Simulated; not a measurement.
# PbMn3N, PBE0: a self-consistent calculation at fixed positions

Program: an electronic-structure code (development build), plane waves with its own PAW datasets. The cell is a known structure type with other elements put in, then strained and with its atoms displaced. It was generated, and needn't be a real material.

## Input

Lengths are in Å, energies in eV and positions fractional. Keys for the starting density, mixing and convergence are left out.

```yaml
crystal:
  lattice:
    - [4.189029, -0.019985, -0.010229]
    - [-0.019985, 4.176112, 0.007152]
    - [-0.010229, 0.007152, 4.148653]
  atoms:
    - { symbol: Pb, position: [0.037331, 0.013249, 0.988858] }
    - { symbol: Mn, position: [0.981846, 0.551992, 0.512208], spin: 3.15 }
    - { symbol: Mn, position: [0.508947, 0.984948, 0.512848], spin: 3.15 }
    - { symbol: Mn, position: [0.509995, 0.488649, 0.001316], spin: 3.15 }
    - { symbol: "N", position: [0.482814, 0.485632, 0.498759] }
  symmetry: { detect: false, time_reversal: true }
kpoints:
  mp_grid: { grid: [3, 3, 3], shift: [0, 0, 0] }
magnetization:
  spin_polarized: true
scf:
  occupations: { method: fermi_dirac }
hamiltonian:
  pseudopotentials: { kind: paw }
  xc: pbe0
basis:
  ecutwfc: 420
```

## Result

The hybrid ran on the mesh above. Its free energy and density were then corrected to a 4×4×4 mesh, by adding the change that a PBE run showed between the two meshes.

- Free energy: -23985.8452 eV per cell, -4797.1690 eV per atom (its zero depends on the PAW datasets)
- Valence electrons: 64
- k-points at the start of the run: 14
- Spin: collinear
- Total spin moment of the cell: about 4.1 μB

Electrons near each atom are the smooth valence density's integral over a sphere (radii in Å: Pb 1.40, Mn 1.40, N 1.02). The spheres may overlap, only waves up to 11 Å⁻¹ are summed, and the values aren't ionic charges. The spin moments are the program's own, from other spheres that don't overlap.

| Atom | Electrons | Spin moment, μB |
|---|---|---|
| Pb 1 | 12.35 | -0.05 |
| Mn 2 | 14.40 | -3.74 |
| Mn 3 | 14.40 | 3.71 |
| Mn 4 | 14.40 | 3.70 |
| N 5 | 4.99 | -0.06 |

Long-wave Fourier components of the smooth valence density, as its integral over the cell times exp(-iG·r), in electrons:

| h k l | d, Å | Re | Im |
|---|---|---|---|
| 1 0 0 | 4.189 | -6.56 | 0.07 |
| 0 1 0 | 4.176 | -5.76 | 2.99 |
| 0 0 1 | 4.149 | -6.31 | 2.46 |
| 1 -1 0 | 2.972 | 1.49 | -5.31 |
| 1 0 -1 | 2.955 | 0.36 | -3.03 |
| 0 1 1 | 2.948 | -0.28 | -4.62 |
| 1 1 0 | 2.943 | 0.31 | 0.24 |
| 1 0 1 | 2.941 | 0.33 | -1.87 |
| 0 1 -1 | 2.938 | 0.29 | -6.00 |
| 1 -1 -1 | 2.423 | 28.3 | 1.41 |
| 1 -1 1 | 2.409 | 28.7 | -0.66 |
| 1 1 -1 | 2.402 | 29.0 | -2.67 |
| 1 1 1 | 2.399 | 29.0 | -4.88 |
| 2 0 0 | 2.094 | 29.6 | -1.65 |

This state isn't known to be the ground state.
